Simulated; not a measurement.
# NiSnF6Ge, a composed functional: a self-consistent calculation at fixed positions

Program: an electronic-structure code (development build), plane waves with its own PAW datasets. The cell is a crystal's, with a point defect. It was generated, and needn't be a real material.

## Input

Lengths are in Å, energies in eV and positions fractional. Keys for the starting density, mixing and convergence are left out.

```yaml
crystal:
  lattice:
    - [2.721872, 4.703229, 0.034633]
    - [-2.73399, 4.710225, 0.020815]
    - [-2.717646, 1.60091, 4.768301]
  atoms:
    - { symbol: Ni, position: [0.49909, 0.998535, 0.498749] }
    - { symbol: Sn, position: [0.995268, 0.992499, 0.013351] }
    - { symbol: F, position: [0.424578, 0.561798, 0.245519] }
    - { symbol: F, position: [0.016241, 0.178924, 0.241486] }
    - { symbol: F, position: [0.808707, 0.778959, 0.251528] }
    - { symbol: F, position: [0.578443, 0.429477, 0.75189] }
    - { symbol: F, position: [0.976449, 0.83582, 0.742626] }
    - { symbol: F, position: [0.195846, 0.229235, 0.749277] }
    - { symbol: Ge, position: [0.80273, 0.349542, 0.460483] }
kpoints:
  mp_grid: { grid: [4, 5, 4], shift: [0.0, 0.5, 0.0] }
magnetization:
  spin_polarized: false
scf:
  occupations: { method: fermi_dirac, width: 0.0147 }
  lower_state_search: "off"
hamiltonian:
  pseudopotentials: { kind: paw }
  xc: { exchange: r2scan, correlation: pbe }
total_charge: -1
basis:
  ecutwfc: 500
```

## Result

- Free energy: -21030.6162 eV per cell, -2336.7351 eV per atom (its zero depends on the PAW datasets)
- Energy extrapolated to zero smearing: -21030.6119 eV per cell
- Valence electrons: 89
- k-points at the start of the run: 42
- Spin: not polarised

Electrons near each atom are the smooth valence density's integral over a sphere (radii in Å: Ni 1.38, Sn 1.40, F 0.96, Ge 1.40). The spheres may overlap, only waves up to 11 Å⁻¹ are summed, and the values aren't ionic charges.

| Atom | Electrons |
|---|---|
| Ni 1 | 17.11 |
| Sn 2 | 12.77 |
| F 3 | 6.84 |
| F 4 | 6.82 |
| F 5 | 6.83 |
| F 6 | 6.80 |
| F 7 | 6.78 |
| F 8 | 6.76 |
| Ge 9 | 13.54 |

Long-wave Fourier components of the smooth valence density, as its integral over the cell times exp(-iG·r), in electrons:

| h k l | d, Å | Re | Im |
|---|---|---|---|
| 0 0 1 | 4.766 | -16.3 | -3.56 |
| 1 0 0 | 4.492 | 4.22 | 11.2 |
| 0 1 1 | 4.489 | 5.21 | 9.65 |
| 1 1 0 | 4.455 | 7.30 | -8.12 |
| 1 1 1 | 3.953 | 12.5 | 6.89 |
| 0 1 0 | 3.939 | 15.1 | -8.93 |
| 1 0 -1 | 3.917 | 14.4 | -8.09 |
| 1 0 1 | 2.863 | 23.9 | -9.79 |
| 0 1 2 | 2.853 | 22.9 | -9.55 |
| 1 1 -1 | 2.830 | 21.9 | 9.40 |
| 1 -1 -1 | 2.728 | 15.3 | 0.91 |
| 1 2 1 | 2.723 | 16.8 | 3.64 |
| 2 1 0 | 2.717 | 15.0 | 3.92 |
| 1 1 2 | 2.457 | -2.91 | -5.84 |

This state isn't known to be the ground state.
